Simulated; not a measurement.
# PScS4Zn, PBE: a self-consistent calculation at fixed positions

Program: an electronic-structure code (development build), plane waves with its own PAW datasets. The cell is a known structure type with other elements put in, at an estimated volume. It was generated, and needn't be a real material.

## Input

Lengths are in Å, energies in eV and positions fractional. Keys for the starting density, mixing and convergence are left out.

```yaml
crystal:
  lattice:
    - [0.0, 5.937793, 0.0]
    - [5.937793, 0.0, 0.0]
    - [2.968897, 2.968897, -4.61219]
  atoms:
    - { symbol: P, position: [0.75, 0.25, 0.5] }
    - { symbol: Sc, position: [0.5, 0.5, 0.0] }
    - { symbol: S, position: [0.412, 0.9223, 0.7304] }
    - { symbol: S, position: [0.0777, 0.1424, 0.2696] }
    - { symbol: S, position: [0.8576, 0.3473, 0.7304] }
    - { symbol: S, position: [0.6527, 0.588, 0.2696] }
    - { symbol: Zn, position: [0.0, 0.0, 0.0] }
kpoints:
  mp_grid: { grid: [4, 4, 4], shift: [0.0, 0.0, 0.0] }
magnetization:
  spin_polarized: false
scf:
  occupations: { method: fermi_dirac }
  lower_state_search: "off"
hamiltonian:
  pseudopotentials: { kind: paw }
  xc: pbe
basis:
  ecutwfc: 420
```

## Result

- Free energy: -9822.6830 eV per cell, -1403.2404 eV per atom (its zero depends on the PAW datasets)
- Energy extrapolated to zero smearing: -9822.6264 eV per cell
- Valence electrons: 52
- k-points at the start of the run: 14
- Spin: not polarised

Electrons near each atom are the smooth valence density's integral over a sphere (radii in Å: P 1.39, Sc 1.40, S 1.32, Zn 1.40). The spheres may overlap, only waves up to 11 Å⁻¹ are summed, and the values aren't ionic charges.

| Atom | Electrons |
|---|---|
| P 1 | 5.26 |
| Sc 2 | 9.65 |
| S 3 | 5.48 |
| S 4 | 5.48 |
| S 5 | 5.48 |
| S 6 | 5.48 |
| Zn 7 | 11.21 |

Long-wave Fourier components of the smooth valence density, as its integral over the cell times exp(-iG·r), in electrons:

| h k l | d, Å | Re | Im |
|---|---|---|---|
| 0 1 0 | 4.993 | 2.01 | -5.95 |
| 0 1 1 | 4.993 | 2.01 | 5.95 |
| 1 0 0 | 4.993 | 2.01 | 5.95 |
| 1 0 1 | 4.993 | 2.01 | -5.95 |
| 0 0 1 | 4.612 | 13.2 | 0.00 |
| 1 -1 0 | 4.199 | 14.1 | 0.00 |
| 1 1 1 | 4.199 | 14.1 | 0.00 |
| 1 1 2 | 3.105 | 16.9 | 10.7 |
| 1 -1 -1 | 3.105 | 16.9 | 10.7 |
| 1 1 0 | 3.105 | 16.9 | -10.7 |
| 1 -1 1 | 3.105 | 16.9 | -10.7 |
| 0 2 1 | 2.969 | 6.78 | 0.00 |
| 2 0 1 | 2.969 | 6.78 | 0.00 |
| 0 1 2 | 2.730 | 1.80 | -0.19 |

This state isn't known to be the ground state.
